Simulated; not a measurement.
# LaSi2Co2, r2SCAN with spin-orbit coupling: a self-consistent calculation at fixed positions

Program: an electronic-structure code (development build), plane waves with its own PAW datasets. The cell matches entry 1521864 of the Crystallography Open Database, at 0.987 times its volume per atom.

## Input

Lengths are in Å, energies in eV and positions fractional. Keys for the starting density, mixing and convergence are left out.

```yaml
crystal:
  lattice:
    - [0.0, 4.001097, 0.0]
    - [4.001097, 0.0, 0.0]
    - [2.000549, 2.000549, -5.018798]
  atoms:
    - { symbol: La, position: [0.0, 0.0, 0.0] }
    - { symbol: Si, position: [0.38, 0.38, 0.24] }
    - { symbol: Si, position: [0.62, 0.62, 0.76] }
    - { symbol: Co, position: [0.75, 0.25, 0.5], spin: 3, spin_axis: [0.34724, 0.34724, -0.87112] }
    - { symbol: Co, position: [0.25, 0.75, 0.5], spin: -3, spin_axis: [0.34724, 0.34724, -0.87112] }
kpoints:
  mp_grid: { grid: [5, 5, 4], shift: [0.0, 0.0, 0.0] }
magnetization:
  noncollinear: true
  spin_orbit: true
scf:
  occupations: { method: fermi_dirac, width: 0.0751 }
hamiltonian:
  pseudopotentials: { kind: paw_fr }
  xc: r2scan
basis:
  ecutwfc: 500
```

## Result

- Free energy: -17791.6142 eV per cell, -3558.3228 eV per atom (its zero depends on the PAW datasets)
- Energy extrapolated to zero smearing: -17791.5856 eV per cell
- Valence electrons: 53
- k-points at the start of the run: 60
- Spin: spinor wavefunctions
- Total spin moment of the cell: about (0.0, 0.0, 0.0) μB

Electrons near each atom are the smooth valence density's integral over a sphere (radii in Å: La 1.40, Si 1.40, Co 1.39). The spheres may overlap, only waves up to 11 Å⁻¹ are summed, and the values aren't ionic charges. The spin moments are the program's own, under a smooth weight round each atom that overlaps its neighbours', so an atom can show some of a neighbour's spin and they needn't add up to the total.

| Atom | Electrons | Spin moment (x, y, z), μB |
|---|---|---|
| La 1 | 8.30 | 0.00, 0.00, 0.00 |
| Si 2 | 3.73 | 0.00, 0.00, 0.00 |
| Si 3 | 3.73 | 0.00, 0.00, 0.00 |
| Co 4 | 16.77 | 0.37, 0.37, -0.92 |
| Co 5 | 16.77 | -0.37, -0.37, 0.92 |

Long-wave Fourier components of the smooth valence density, as its integral over the cell times exp(-iG·r), in electrons:

| h k l | d, Å | Re | Im |
|---|---|---|---|
| 0 0 1 | 5.019 | -22.6 | 0.00 |
| 0 1 1 | 3.717 | 2.92 | 0.00 |
| 1 0 1 | 3.717 | 2.92 | 0.00 |
| 0 1 0 | 3.717 | 2.92 | 0.00 |
| 1 0 0 | 3.717 | 2.92 | 0.00 |
| 1 -1 0 | 2.829 | -19.1 | 0.00 |
| 1 1 1 | 2.829 | -19.1 | 0.00 |
| 0 1 2 | 2.567 | 3.71 | 0.00 |
| 1 0 2 | 2.567 | 3.71 | 0.00 |
| 0 1 -1 | 2.567 | 3.71 | 0.00 |
| 1 0 -1 | 2.567 | 3.71 | 0.00 |
| 0 0 2 | 2.509 | 24.2 | 0.00 |
| 1 1 2 | 2.465 | 25.1 | 0.00 |
| 1 -1 1 | 2.465 | 25.1 | 0.00 |

This state isn't known to be the ground state.
